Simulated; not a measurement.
# Hg8O4Cl4, PBEsol: a self-consistent calculation at fixed positions

Program: an electronic-structure code (development build), plane waves with its own PAW datasets. The cell is a slab in vacuum. It was generated, and needn't be a real material.

## Input

Lengths are in Å, energies in eV and positions fractional. Keys for the starting density, mixing and convergence are left out.

```yaml
crystal:
  lattice:
    - [5.801915, 0.0, 0.0]
    - [-2.506927, 6.123825, 0.0]
    - [0.0, 0.0, 23.32135588]
  atoms:
    - { symbol: Hg, position: [0.462675, 0.404557, 0.4275647] }
    - { symbol: Hg, position: [0.891853, 0.272662, 0.6132931] }
    - { symbol: Hg, position: [0.48898, 0.796722, 0.51848576] }
    - { symbol: Hg, position: [0.395607, 0.984746, 0.32415331] }
    - { symbol: O, position: [0.611941, 0.926315, 0.60027805] }
    - { symbol: O, position: [0.503475, 0.719948, 0.44240456] }
    - { symbol: O, position: [0.156867, 0.566945, 0.62982871] }
    - { symbol: O, position: [0.384434, 0.078385, 0.412896] }
    - { symbol: Cl, position: [0.327726, 0.075336, 0.6758467] }
    - { symbol: Cl, position: [0.063563, 0.560908, 0.36456776] }
    - { symbol: Cl, position: [0.41665, 0.409278, 0.56074561] }
    - { symbol: Cl, position: [0.833117, 0.226647, 0.48326423] }
    - { symbol: Hg, position: [0.137379, 0.879855, 0.57702681] }
    - { symbol: Hg, position: [0.077644, 0.787071, 0.46239433] }
    - { symbol: Hg, position: [0.621513, 0.631211, 0.65631898] }
    - { symbol: Hg, position: [0.802293, 0.022618, 0.39042575] }
kpoints:
  mp_grid: { grid: [4, 3, 1], shift: [0.0, 0.5, 0.0] }
magnetization:
  spin_polarized: false
scf:
  occupations: { method: fermi_dirac }
hamiltonian:
  pseudopotentials: { kind: paw }
  xc: pbesol
basis:
  ecutwfc: 420
efield:
  axis: 3
  dipole_correction: true
```

## Result

- Free energy: -115820.3353 eV per cell, -7238.7710 eV per atom (its zero depends on the PAW datasets)
- Energy extrapolated to zero smearing: -115820.2560 eV per cell
- Valence electrons: 212
- k-points at the start of the run: 7
- Spin: not polarised

Electrons near each atom are the smooth valence density's integral over a sphere (radii in Å: Hg 1.40, O 0.95, Cl 1.28). The spheres may overlap, only waves up to 11 Å⁻¹ are summed, and the values aren't ionic charges.

| Atom | Electrons |
|---|---|
| Hg 1 | 18.63 |
| Hg 2 | 18.53 |
| Hg 3 | 19.05 |
| Hg 4 | 18.50 |
| O 5 | 5.47 |
| O 6 | 5.69 |
| O 7 | 5.43 |
| O 8 | 5.52 |
| Cl 9 | 6.06 |
| Cl 10 | 6.10 |
| Cl 11 | 6.16 |
| Cl 12 | 6.16 |
| Hg 13 | 18.48 |
| Hg 14 | 18.51 |
| Hg 15 | 18.31 |
| Hg 16 | 18.47 |

Long-wave Fourier components of the smooth valence density, as its integral over the cell times exp(-iG·r), in electrons:

| h k l | d, Å | Re | Im |
|---|---|---|---|
| 0 0 1 | 23.321 | -165 | 2.81 |
| 0 0 2 | 11.661 | 61.4 | -3.11 |
| 0 0 3 | 7.774 | 24.5 | -1.86 |
| 0 1 0 | 6.124 | 27.4 | 28.8 |
| 0 1 1 | 5.923 | -23.9 | -47.6 |
| 0 1 -1 | 5.923 | -13.5 | -3.55 |
| 0 0 4 | 5.830 | -49.1 | 12.2 |
| 0 1 2 | 5.422 | 9.64 | 40.2 |
| 0 1 -2 | 5.422 | -5.32 | -1.08 |
| 1 0 0 | 5.369 | -24.6 | -7.70 |
| 1 0 1 | 5.232 | 6.09 | 15.5 |
| 1 0 -1 | 5.232 | 24.3 | -3.01 |
| 1 -1 0 | 5.109 | -14.1 | 2.54 |
| 1 -1 1 | 4.991 | 2.54 | 7.21 |

This state isn't known to be the ground state.
